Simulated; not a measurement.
# Zn2Fe2Sb, PBE: a self-consistent calculation at fixed positions

Program: an electronic-structure code (development build), plane waves with its own PAW datasets. The cell is a crystal's, with a point defect. It was generated, and needn't be a real material.

## Input

Lengths are in Å, energies in eV and positions fractional. Keys for the starting density, mixing and convergence are left out.

```yaml
crystal:
  lattice:
    - [-2.89504, 0.046237, 2.706404]
    - [2.942324, 0.16207, 2.753688]
    - [0.115832, 5.866259, 0.208307]
  atoms:
    - { symbol: Zn, position: [0.994443, 0.498859, 0.741957] }
    - { symbol: Zn, position: [0.496426, 0.984404, 0.267251] }
    - { symbol: Fe, position: [0.981344, 0.507669, 0.254673] }
    - { symbol: Fe, position: [0.504445, 0.002426, 0.739176] }
    - { symbol: Sb, position: [0.013166, 0.00112, 0.015429] }
kpoints:
  mp_grid: { grid: [5, 5, 3], shift: [0.5, 0.0, 0.0] }
magnetization:
  spin_polarized: false
scf:
  occupations: { method: fermi_dirac }
  lower_state_search: "off"
hamiltonian:
  pseudopotentials: { kind: paw }
  xc: pbe
basis:
  ecutwfc: 420
```

## Result

- Free energy: -22078.2908 eV per cell, -4415.6582 eV per atom (its zero depends on the PAW datasets)
- Energy extrapolated to zero smearing: -22078.1389 eV per cell
- Valence electrons: 71
- k-points at the start of the run: 38
- Spin: not polarised

Electrons near each atom are the smooth valence density's integral over a sphere (radii in Å: Zn 1.40, Fe 1.40, Sb 1.40). The spheres may overlap, only waves up to 11 Å⁻¹ are summed, and the values aren't ionic charges.

| Atom | Electrons |
|---|---|
| Zn 1 | 11.26 |
| Zn 2 | 11.37 |
| Fe 3 | 15.55 |
| Fe 4 | 15.39 |
| Sb 5 | 13.67 |

Long-wave Fourier components of the smooth valence density, as its integral over the cell times exp(-iG·r), in electrons:

| h k l | d, Å | Re | Im |
|---|---|---|---|
| 0 0 1 | 5.851 | 9.54 | -1.21 |
| 0 1 0 | 4.011 | 10.7 | 1.24 |
| 1 0 0 | 3.953 | 10.6 | 1.12 |
| 0 1 1 | 3.440 | 10.6 | 5.49 |
| 1 0 1 | 3.317 | 11.0 | -8.16 |
| 1 0 -1 | 3.236 | 9.83 | 6.38 |
| 0 1 -1 | 3.191 | 6.61 | -5.62 |
| 0 0 2 | 2.925 | -30.2 | -1.62 |
| 1 -1 0 | 2.917 | -30.2 | -2.01 |
| 1 1 0 | 2.724 | -29.1 | -2.27 |
| 1 -1 -1 | 2.652 | 11.2 | 0.32 |
| 1 -1 1 | 2.571 | 8.63 | -1.53 |
| 1 1 1 | 2.542 | 7.87 | -1.38 |
| 0 1 2 | 2.460 | 7.24 | -1.94 |

This state isn't known to be the ground state.
